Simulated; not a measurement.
# Sc2Fe2O6, PBEsol: a self-consistent calculation at fixed positions

Program: an electronic-structure code (development build), plane waves with its own PAW datasets. The cell is strained, with displaced atoms. It was generated, and needn't be a real material.

## Input

Lengths are in Å, energies in eV and positions fractional. Keys for the starting density, mixing and convergence are left out.

```yaml
crystal:
  lattice:
    - [2.61212, 4.489517, -0.128869]
    - [-2.656584, 4.515189, -0.138764]
    - [0.023667, -3.139689, 4.765229]
  atoms:
    - { symbol: Sc, position: [0.180654, 0.227594, 0.65057] }
    - { symbol: Sc, position: [0.729833, 0.742663, 0.14322] }
    - { symbol: Fe, position: [0.006493, 0.008024, 0.038902] }
    - { symbol: Fe, position: [0.506171, 0.457569, 0.463936] }
    - { symbol: O, position: [0.12891, 0.402878, 0.340913] }
    - { symbol: O, position: [0.739705, 0.135199, 0.302419] }
    - { symbol: O, position: [0.429411, 0.802014, 0.349335] }
    - { symbol: O, position: [0.283192, 0.910465, 0.830755] }
    - { symbol: O, position: [0.903835, 0.637121, 0.841537] }
    - { symbol: O, position: [0.555645, 0.32331, 0.798272] }
kpoints:
  mp_grid: { grid: [4, 4, 4], shift: [0.5, 0.0, 0.0] }
magnetization:
  spin_polarized: false
scf:
  occupations: { method: methfessel_paxton, width: 0.0152 }
  lower_state_search: "off"
hamiltonian:
  pseudopotentials: { kind: paw }
  xc: pbesol
basis:
  ecutwfc: 420
```

## Result

- Free energy: -16489.6708 eV per cell, -1648.9671 eV per atom (its zero depends on the PAW datasets)
- Energy extrapolated to zero smearing: -16489.6708 eV per cell
- Valence electrons: 90
- k-points at the start of the run: 32
- Spin: not polarised

Electrons near each atom are the smooth valence density's integral over a sphere (radii in Å: Sc 1.40, Fe 1.40, O 0.95). The spheres may overlap, only waves up to 11 Å⁻¹ are summed, and the values aren't ionic charges.

| Atom | Electrons |
|---|---|
| Sc 1 | 10.20 |
| Sc 2 | 10.35 |
| Fe 3 | 15.84 |
| Fe 4 | 16.72 |
| O 5 | 5.66 |
| O 6 | 5.89 |
| O 7 | 5.56 |
| O 8 | 5.60 |
| O 9 | 5.70 |
| O 10 | 5.60 |

Long-wave Fourier components of the smooth valence density, as the integral over the cell of the density times exp(-iG·r), in electrons:

| h k l | d, Å | Re | Im |
|---|---|---|---|
| 0 0 1 | 4.670 | -0.29 | -5.60 |
| 1 1 -1 | 4.357 | -2.91 | 2.36 |
| 0 1 0 | 4.299 | 0.77 | -3.94 |
| 1 0 0 | 4.274 | -0.85 | -0.58 |
| 0 1 -1 | 3.884 | 15.6 | 15.1 |
| 1 0 -1 | 3.849 | 11.9 | 6.73 |
| 1 1 0 | 3.686 | 10.9 | -3.99 |
| 1 1 -2 | 2.846 | 23.2 | -7.48 |
| 0 1 1 | 2.736 | 25.2 | 9.80 |
| 1 0 1 | 2.735 | 28.9 | 8.59 |
| 1 -1 0 | 2.634 | 22.0 | -2.56 |
| 1 2 -1 | 2.616 | 18.9 | 2.02 |
| 2 1 -1 | 2.595 | 18.0 | -1.58 |
| 0 1 -2 | 2.424 | 0.61 | 10.2 |

This state isn't known to be the ground state. Spin polarisation was switched off, and a magnetic state may lie much lower.
